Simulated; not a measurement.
# Cr2ZnB5Ce, r2SCAN: a self-consistent calculation at fixed positions

Program: an electronic-structure code (development build), plane waves with its own PAW datasets. The cell is a crystal's, with a point defect. It was generated, and needn't be a real material.

## Input

Lengths are in Å, energies in eV and positions fractional. Keys for the starting density, mixing and convergence are left out.

```yaml
crystal:
  lattice:
    - [-0.00166, 0.001385, 3.222082]
    - [3.406586, -4.320644, 1.607429]
    - [3.408459, 4.320812, -1.610939]
  atoms:
    - { symbol: Cr, position: [0.152508, 0.863894, 0.145296] }
    - { symbol: Cr, position: [0.771508, 0.137794, 0.833814] }
    - { symbol: Zn, position: [0.370916, 0.854031, 0.542935] }
    - { symbol: B, position: [0.72175, 0.115401, 0.487618] }
    - { symbol: B, position: [0.66954, 0.518144, 0.87494] }
    - { symbol: B, position: [0.324805, 0.466668, 0.135637] }
    - { symbol: B, position: [0.533765, 0.884251, 0.871843] }
    - { symbol: B, position: [0.497483, 0.140818, 0.161905] }
    - { symbol: Ce, position: [0.011517, 0.491724, 0.515231] }
kpoints:
  mp_grid: { grid: [6, 4, 4], shift: [0.5, 0.0, 0.0] }
magnetization:
  spin_polarized: false
scf:
  occupations: { method: cold, width: 0.0152 }
  lower_state_search: standard
hamiltonian:
  pseudopotentials: { kind: paw }
  xc: r2scan
basis:
  ecutwfc: 500
```

## Result

- Free energy: -17459.4386 eV per cell, -1939.9376 eV per atom (its zero depends on the PAW datasets)
- Energy extrapolated to zero smearing: -17459.4386 eV per cell
- Valence electrons: 67
- k-points at the start of the run: 48
- Spin: not polarised

Electrons near each atom are the smooth valence density's integral over a sphere (radii in Å: Cr 1.40, Zn 1.40, B 1.15, Ce 1.40). The spheres may overlap, only waves up to 11 Å⁻¹ are summed, and the values aren't ionic charges.

| Atom | Electrons |
|---|---|
| Cr 1 | 13.93 |
| Cr 2 | 14.27 |
| Zn 3 | 12.65 |
| B 4 | 3.09 |
| B 5 | 2.78 |
| B 6 | 2.77 |
| B 7 | 3.48 |
| B 8 | 3.16 |
| Ce 9 | 9.73 |

Long-wave Fourier components of the smooth valence density, as its integral over the cell times exp(-iG·r), in electrons:

| h k l | d, Å | Re | Im |
|---|---|---|---|
| 0 0 1 | 5.352 | -1.54 | 3.98 |
| 0 1 0 | 5.351 | 14.1 | 5.79 |
| 0 1 -1 | 4.321 | -2.06 | -6.27 |
| 0 1 1 | 3.408 | 14.2 | -3.34 |
| 1 0 0 | 3.020 | 1.04 | -3.15 |
| 1 1 -1 | 3.018 | 11.1 | 9.58 |
| 1 0 -1 | 2.914 | 17.1 | 9.09 |
| 1 1 0 | 2.912 | 13.6 | -2.49 |
| 0 0 2 | 2.676 | 4.11 | -5.32 |
| 0 2 0 | 2.676 | 1.09 | 7.09 |
| 0 1 -2 | 2.654 | -16.2 | 8.50 |
| 0 2 -1 | 2.654 | -12.2 | -5.12 |
| 1 -1 0 | 2.417 | -18.1 | -0.06 |
| 1 0 1 | 2.416 | -7.93 | 0.89 |

This state isn't known to be the ground state.
